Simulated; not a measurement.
# Ca2Zn2Bi4Co, PBE: a self-consistent calculation at fixed positions

Program: an electronic-structure code (development build), plane waves with its own PAW datasets. The cell is a crystal's, with a point defect. It was generated, and needn't be a real material.

## Input

Lengths are in Å, energies in eV and positions fractional. Keys for the starting density, mixing and convergence are left out.

```yaml
crystal:
  lattice:
    - [4.637336, -0.051437, 0.036719]
    - [-0.051437, 4.683454, -0.036224]
    - [0.090411, -0.089193, 11.514957]
  atoms:
    - { symbol: Ca, position: [0.006614, 0.496358, 0.723303] }
    - { symbol: Ca, position: [0.485598, 0.998742, 0.279634] }
    - { symbol: Zn, position: [0.991387, 0.977487, 0.000854] }
    - { symbol: Zn, position: [0.508853, 0.505604, 0.00176] }
    - { symbol: Bi, position: [0.005313, 0.989986, 0.498678] }
    - { symbol: Bi, position: [0.493036, 0.488575, 0.50006] }
    - { symbol: Bi, position: [0.992281, 0.501639, 0.162825] }
    - { symbol: Bi, position: [0.512049, 0.993663, 0.835041] }
    - { symbol: Co, position: [0.683529, 0.994632, 0.653177] }
kpoints:
  mp_grid: { grid: [4, 4, 2], shift: [0.5, 0.5, 0.5] }
magnetization:
  spin_polarized: false
scf:
  occupations: { method: fermi_dirac }
  lower_state_search: "off"
hamiltonian:
  pseudopotentials: { kind: paw }
  xc: pbe
basis:
  ecutwfc: 420
```

## Result

- Free energy: -64984.7182 eV per cell, -7220.5242 eV per atom (its zero depends on the PAW datasets)
- Energy extrapolated to zero smearing: -64984.6451 eV per cell
- Valence electrons: 121
- k-points at the start of the run: 16
- Spin: not polarised

Electrons near each atom are the smooth valence density's integral over a sphere (radii in Å: Ca 1.40, Zn 1.40, Bi 1.40, Co 1.39). The spheres may overlap, only waves up to 11 Å⁻¹ are summed, and the values aren't ionic charges.

| Atom | Electrons |
|---|---|
| Ca 1 | 8.40 |
| Ca 2 | 8.32 |
| Zn 3 | 10.97 |
| Zn 4 | 10.97 |
| Bi 5 | 12.98 |
| Bi 6 | 12.86 |
| Bi 7 | 12.86 |
| Bi 8 | 13.05 |
| Co 9 | 17.05 |

Long-wave Fourier components of the smooth valence density, as its integral over the cell times exp(-iG·r), in electrons:

| h k l | d, Å | Re | Im |
|---|---|---|---|
| 0 0 1 | 11.513 | -3.39 | 13.5 |
| 0 0 2 | 5.756 | 13.8 | -14.7 |
| 0 1 0 | 4.682 | 14.7 | 2.64 |
| 1 0 0 | 4.636 | -5.86 | 14.3 |
| 0 1 -1 | 4.360 | -8.26 | -14.7 |
| 1 0 1 | 4.324 | -8.00 | -14.2 |
| 0 1 1 | 4.314 | -9.11 | 18.3 |
| 1 0 -1 | 4.278 | 15.2 | 4.40 |
| 0 0 3 | 3.838 | 0.03 | 2.17 |
| 0 1 -2 | 3.660 | -5.14 | -7.43 |
| 1 0 2 | 3.638 | 13.7 | -19.7 |
| 0 1 2 | 3.606 | -4.84 | 9.72 |
| 1 0 -2 | 3.584 | -9.80 | 11.6 |
| 1 -1 0 | 3.331 | 0.87 | 10.6 |

This state isn't known to be the ground state.
